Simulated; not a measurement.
# VSe6ReP, r2SCAN: a self-consistent calculation at fixed positions

Program: an electronic-structure code (development build), plane waves with its own PAW datasets. The cell is a crystal's, with a point defect. It was generated, and needn't be a real material.

## Input

Lengths are in Å, energies in eV and positions fractional. Keys for the starting density, mixing and convergence are left out.

```yaml
crystal:
  lattice:
    - [6.210779, 0.015303, -0.015322]
    - [3.09209, -5.399246, -0.09016]
    - [1.995325, -0.095188, -6.636599]
  atoms:
    - { symbol: V, position: [0.33045, 0.34043, 0.009195] }
    - { symbol: Se, position: [0.364482, 0.679253, 0.734967] }
    - { symbol: Se, position: [0.941219, 0.668797, 0.257259] }
    - { symbol: Re, position: [0.678622, 0.668195, 0.006172] }
    - { symbol: Se, position: [0.716745, 0.057276, 0.750183] }
    - { symbol: Se, position: [0.220159, 0.041524, 0.267545] }
    - { symbol: P, position: [0.968764, 0.000265, 0.157338] }
    - { symbol: Se, position: [0.550443, 0.326193, 0.265437] }
    - { symbol: Se, position: [0.133202, 0.321006, 0.751854] }
kpoints:
  mp_grid: { grid: [4, 4, 3], shift: [0.0, 0.5, 0.5] }
magnetization:
  spin_polarized: false
scf:
  occupations: { method: fermi_dirac, width: 0.1054 }
  lower_state_search: "off"
hamiltonian:
  pseudopotentials: { kind: paw }
  xc: r2scan
basis:
  ecutwfc: 500
```

## Result

- Free energy: -47423.7703 eV per cell, -5269.3078 eV per atom (its zero depends on the PAW datasets)
- Energy extrapolated to zero smearing: -47423.6314 eV per cell
- Valence electrons: 129
- k-points at the start of the run: 24
- Spin: not polarised

Electrons near each atom are the smooth valence density's integral over a sphere (radii in Å: V 1.40, Se 1.40, Re 1.40, P 1.39). The spheres may overlap, only waves up to 11 Å⁻¹ are summed, and the values aren't ionic charges.

| Atom | Electrons |
|---|---|
| V 1 | 12.08 |
| Se 2 | 14.74 |
| Se 3 | 15.17 |
| Re 4 | 13.03 |
| Se 5 | 14.80 |
| Se 6 | 15.26 |
| P 7 | 4.97 |
| Se 8 | 15.02 |
| Se 9 | 14.81 |

Long-wave Fourier components of the smooth valence density, as its integral over the cell times exp(-iG·r), in electrons:

| h k l | d, Å | Re | Im |
|---|---|---|---|
| 0 0 1 | 6.629 | 21.9 | -4.14 |
| 0 1 0 | 5.405 | -7.07 | -7.35 |
| 1 0 0 | 5.238 | -7.46 | -9.41 |
| 1 1 0 | 5.178 | -8.24 | 11.0 |
| 1 1 1 | 4.743 | -12.1 | 2.40 |
| 1 0 1 | 4.698 | -3.73 | -3.84 |
| 0 1 1 | 4.253 | -8.11 | -0.46 |
| 0 1 -1 | 4.128 | -9.91 | 1.54 |
| 1 0 -1 | 3.699 | -8.95 | 8.36 |
| 1 1 -1 | 3.636 | -9.58 | -0.95 |
| 0 0 2 | 3.315 | -51.3 | 0.41 |
| 1 1 2 | 3.209 | -9.32 | -11.1 |
| 1 0 2 | 3.167 | -8.28 | 9.04 |
| 1 -1 0 | 3.100 | 17.6 | -1.93 |

This state isn't known to be the ground state.
